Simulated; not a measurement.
# K2Nd2MoCuO8, PBE: a self-consistent calculation at fixed positions

Program: an electronic-structure code (development build), plane waves with its own PAW datasets. The cell is a crystal's, with a point defect. It was generated, and needn't be a real material.

## Input

Lengths are in Å, energies in eV and positions fractional. Keys for the starting density, mixing and convergence are left out.

```yaml
crystal:
  lattice:
    - [3.695157, -0.045078, 0.042466]
    - [-0.045078, 3.730509, -0.012462]
    - [0.148898, -0.043695, 13.415624]
  atoms:
    - { symbol: K, position: [0.264788, 0.254471, 0.587275] }
    - { symbol: K, position: [0.740885, 0.714516, 0.406529] }
    - { symbol: Nd, position: [0.26235, 0.233803, 0.902436] }
    - { symbol: Nd, position: [0.746203, 0.748035, 0.09856] }
    - { symbol: Mo, position: [0.746383, 0.74794, 0.745296] }
    - { symbol: Cu, position: [0.228423, 0.241712, 0.262614] }
    - { symbol: O, position: [0.756131, 0.229978, 0.775811] }
    - { symbol: O, position: [0.240736, 0.742368, 0.777302] }
    - { symbol: O, position: [0.259779, 0.737807, 0.228483] }
    - { symbol: O, position: [0.746947, 0.264516, 0.22566] }
    - { symbol: O, position: [0.248564, 0.21483, 0.379618] }
    - { symbol: O, position: [0.728444, 0.770457, 0.620236] }
    - { symbol: O, position: [0.25668, 0.285595, 0.067444] }
    - { symbol: O, position: [0.760712, 0.738029, 0.937803] }
kpoints:
  mp_grid: { grid: [5, 5, 2], shift: [0.0, 0.0, 0.5] }
magnetization:
  spin_polarized: false
scf:
  occupations: { method: fermi_dirac }
  lower_state_search: "off"
hamiltonian:
  pseudopotentials: { kind: paw }
  xc: pbe
basis:
  ecutwfc: 420
```

## Result

- Free energy: -33860.6842 eV per cell, -2418.6203 eV per atom (its zero depends on the PAW datasets)
- Energy extrapolated to zero smearing: -33860.1036 eV per cell
- Valence electrons: 127
- k-points at the start of the run: 25
- Spin: not polarised

Electrons near each atom are the smooth valence density's integral over a sphere (radii in Å: K 1.40, Nd 1.40, Mo 1.40, Cu 1.40, O 0.95). The spheres may overlap, only waves up to 11 Å⁻¹ are summed, and the values aren't ionic charges.

| Atom | Electrons |
|---|---|
| K 1 | 7.91 |
| K 2 | 7.93 |
| Nd 3 | 11.66 |
| Nd 4 | 11.53 |
| Mo 5 | 14.43 |
| Cu 6 | 20.52 |
| O 7 | 5.88 |
| O 8 | 5.88 |
| O 9 | 5.61 |
| O 10 | 5.63 |
| O 11 | 5.81 |
| O 12 | 5.87 |
| O 13 | 5.62 |
| O 14 | 5.66 |

Long-wave Fourier components of the smooth valence density, as its integral over the cell times exp(-iG·r), in electrons:

| h k l | d, Å | Re | Im |
|---|---|---|---|
| 0 0 1 | 13.413 | 11.3 | -5.87 |
| 0 0 2 | 6.706 | -28.6 | 2.74 |
| 0 0 3 | 4.471 | 2.39 | 5.88 |
| 0 1 0 | 3.730 | -0.24 | -6.38 |
| 1 0 0 | 3.694 | -0.27 | -6.39 |
| 0 1 -1 | 3.599 | 18.4 | -0.19 |
| 0 1 1 | 3.588 | -20.3 | 2.68 |
| 1 0 1 | 3.582 | -18.8 | -0.88 |
| 1 0 -1 | 3.541 | 19.8 | 3.18 |
| 0 0 4 | 3.353 | 9.20 | -4.59 |
| 0 1 -2 | 3.268 | -10.5 | 4.87 |
| 1 0 2 | 3.267 | 7.13 | 7.47 |
| 0 1 2 | 3.251 | 7.63 | 7.39 |
| 1 0 -2 | 3.205 | -11.7 | 4.67 |

This state isn't known to be the ground state.
